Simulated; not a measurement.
# Se6PdTa4Mo2N2, PBE: a self-consistent calculation at fixed positions

Program: an electronic-structure code (development build), plane waves with its own PAW datasets. The cell is a stack of two films. It was generated, and needn't be a real material.

## Input

Lengths are in Å, energies in eV and positions fractional. Keys for the starting density, mixing and convergence are left out.

```yaml
crystal:
  lattice:
    - [9.071885, 0.017255, -0.005708]
    - [0.310264, 3.250391, -0.001635]
    - [-0.006472, -0.00459, 10.278421]
  atoms:
    - { symbol: Se, position: [0.603246, 0.667154, 0.185937] }
    - { symbol: Se, position: [0.034197, 0.383486, 0.465523] }
    - { symbol: Pd, position: [0.81698, 0.459663, 0.338246] }
    - { symbol: Se, position: [0.990614, 0.419597, 0.127778] }
    - { symbol: Se, position: [0.657548, 0.591015, 0.546421] }
    - { symbol: Ta, position: [0.107355, 0.820771, 0.282131] }
    - { symbol: Ta, position: [0.520502, 0.164169, 0.38868] }
    - { symbol: Se, position: [0.306234, 0.709807, 0.49762] }
    - { symbol: Se, position: [0.293633, 0.184803, 0.184117] }
    - { symbol: Mo, position: [0.510727, 0.359147, 0.743925] }
    - { symbol: Mo, position: [0.616749, 0.853155, 0.919206] }
    - { symbol: Ta, position: [0.88926, 0.401365, 0.847006] }
    - { symbol: Ta, position: [0.239248, 0.841324, 0.804486] }
    - { symbol: "N", position: [0.132232, 0.353511, 0.899934] }
    - { symbol: "N", position: [0.992859, 0.883819, 0.73876] }
kpoints:
  mp_grid: { grid: [2, 6, 2], shift: [0.5, 0.0, 0.5] }
magnetization:
  spin_polarized: false
scf:
  occupations: { method: fermi_dirac }
  lower_state_search: "off"
hamiltonian:
  pseudopotentials: { kind: paw }
  xc: pbe
basis:
  ecutwfc: 420
```

## Result

- Free energy: -90195.5220 eV per cell, -6013.0348 eV per atom (its zero depends on the PAW datasets)
- Energy extrapolated to zero smearing: -90195.3668 eV per cell
- Valence electrons: 204
- k-points at the start of the run: 12
- Spin: not polarised

Electrons near each atom are the smooth valence density's integral over a sphere (radii in Å: Se 1.40, Pd 1.40, Ta 1.40, Mo 1.40, N 1.02). The spheres may overlap, only waves up to 11 Å⁻¹ are summed, and the values aren't ionic charges.

| Atom | Electrons |
|---|---|
| Se 1 | 15.05 |
| Se 2 | 15.23 |
| Pd 3 | 17.41 |
| Se 4 | 15.20 |
| Se 5 | 15.21 |
| Ta 6 | 11.49 |
| Ta 7 | 11.08 |
| Se 8 | 15.02 |
| Se 9 | 15.17 |
| Mo 10 | 12.57 |
| Mo 11 | 12.46 |
| Ta 12 | 10.94 |
| Ta 13 | 10.97 |
| N 14 | 4.78 |
| N 15 | 4.68 |

Long-wave Fourier components of the smooth valence density, as its integral over the cell times exp(-iG·r), in electrons:

| h k l | d, Å | Re | Im |
|---|---|---|---|
| 0 0 1 | 10.278 | -17.4 | -24.1 |
| 1 0 0 | 9.029 | 0.02 | 2.33 |
| 1 0 -1 | 6.787 | 5.88 | 11.7 |
| 1 0 1 | 6.780 | 5.51 | -10.5 |
| 0 0 2 | 5.139 | -15.4 | 20.2 |
| 2 0 0 | 4.515 | 11.2 | -21.7 |
| 1 0 -2 | 4.469 | 8.37 | -4.86 |
| 1 0 2 | 4.464 | -9.07 | 12.3 |
| 2 0 -1 | 4.135 | 5.25 | -4.64 |
| 2 0 1 | 4.132 | 4.60 | -0.51 |
| 0 0 3 | 3.426 | -51.7 | -1.92 |
| 2 0 -2 | 3.394 | 3.10 | -2.80 |
| 2 0 2 | 3.390 | -7.60 | -10.3 |
| 0 1 0 | 3.250 | -38.9 | 2.32 |

This state isn't known to be the ground state.
